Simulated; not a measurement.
# Cu5Y, HSE06: a self-consistent calculation at fixed positions

Program: an electronic-structure code (development build), plane waves with its own PAW datasets. The cell matches entry 2310320 of the Crystallography Open Database, at 1.042 times its volume per atom.

## Input

Lengths are in Å, energies in eV and positions fractional. Keys for the starting density, mixing and convergence are left out.

```yaml
crystal:
  lattice:
    - [5.05251001, 0.0, 0.0]
    - [-2.526255, 4.3756014, 0.0]
    - [0.0, 0.0, 4.17359224]
  atoms:
    - { symbol: Cu, position: [0.3333, 0.6667, 0.0], spin: 1.0 }
    - { symbol: Cu, position: [0.6666, 0.3333, 0.0], spin: 1.0 }
    - { symbol: Cu, position: [0.5, 0.0, 0.5], spin: 1.0 }
    - { symbol: Cu, position: [0.5, 0.5, 0.5], spin: 1.0 }
    - { symbol: Cu, position: [0.0, 0.5, 0.5], spin: 1.0 }
    - { symbol: "Y", position: [0.0, 0.0, 0.0] }
kpoints:
  mp_grid: { grid: [3, 3, 3], shift: [0, 0, 0] }
magnetization:
  spin_polarized: true
scf:
  occupations: { method: fermi_dirac }
hamiltonian:
  pseudopotentials: { kind: paw }
  xc: hse06
basis:
  ecutwfc: 420
```

## Result

The hybrid ran on the mesh above. Its free energy and density were then corrected to a 4×4×4 mesh, by adding the change that a PBE run showed between the two meshes.

- Free energy: -36972.8179 eV per cell, -6162.1363 eV per atom (its zero depends on the PAW datasets)
- Valence electrons: 106
- k-points at the start of the run: 8
- Spin: collinear
- Total spin moment of the cell: about 0.7 μB

Electrons near each atom are the smooth valence density's integral over a sphere (radii in Å: Cu 1.40, Y 1.40). The spheres may overlap, only waves up to 11 Å⁻¹ are summed, and the values aren't ionic charges. The spin moments are the program's own, from other spheres that don't overlap.

| Atom | Electrons | Spin moment, μB |
|---|---|---|
| Cu 1 | 18.77 | 0.04 |
| Cu 2 | 18.77 | 0.04 |
| Cu 3 | 18.80 | 0.06 |
| Cu 4 | 18.80 | 0.06 |
| Cu 5 | 18.80 | 0.06 |
| Y 6 | 8.76 | 0.11 |

Long-wave Fourier components of the smooth valence density, as its integral over the cell times exp(-iG·r), in electrons:

| h k l | d, Å | Re | Im |
|---|---|---|---|
| 1 0 0 | 4.376 | -26.0 | -0.01 |
| 1 -1 0 | 4.376 | -26.0 | -0.01 |
| 0 1 0 | 4.376 | -26.0 | 0.00 |
| 0 0 1 | 4.174 | -9.31 | 0.00 |
| 1 0 1 | 3.020 | 5.22 | 0.00 |
| 1 0 -1 | 3.020 | 5.22 | 0.00 |
| 1 -1 1 | 3.020 | 5.22 | 0.00 |
| 1 -1 -1 | 3.020 | 5.22 | 0.00 |
| 0 1 1 | 3.020 | 5.23 | 0.00 |
| 0 1 -1 | 3.020 | 5.23 | 0.00 |
| 2 -1 0 | 2.526 | 17.5 | 0.02 |
| 1 1 0 | 2.526 | 17.5 | 0.01 |
| 1 -2 0 | 2.526 | 17.5 | 0.01 |
| 2 0 0 | 2.188 | 27.8 | -0.01 |

This state isn't known to be the ground state.
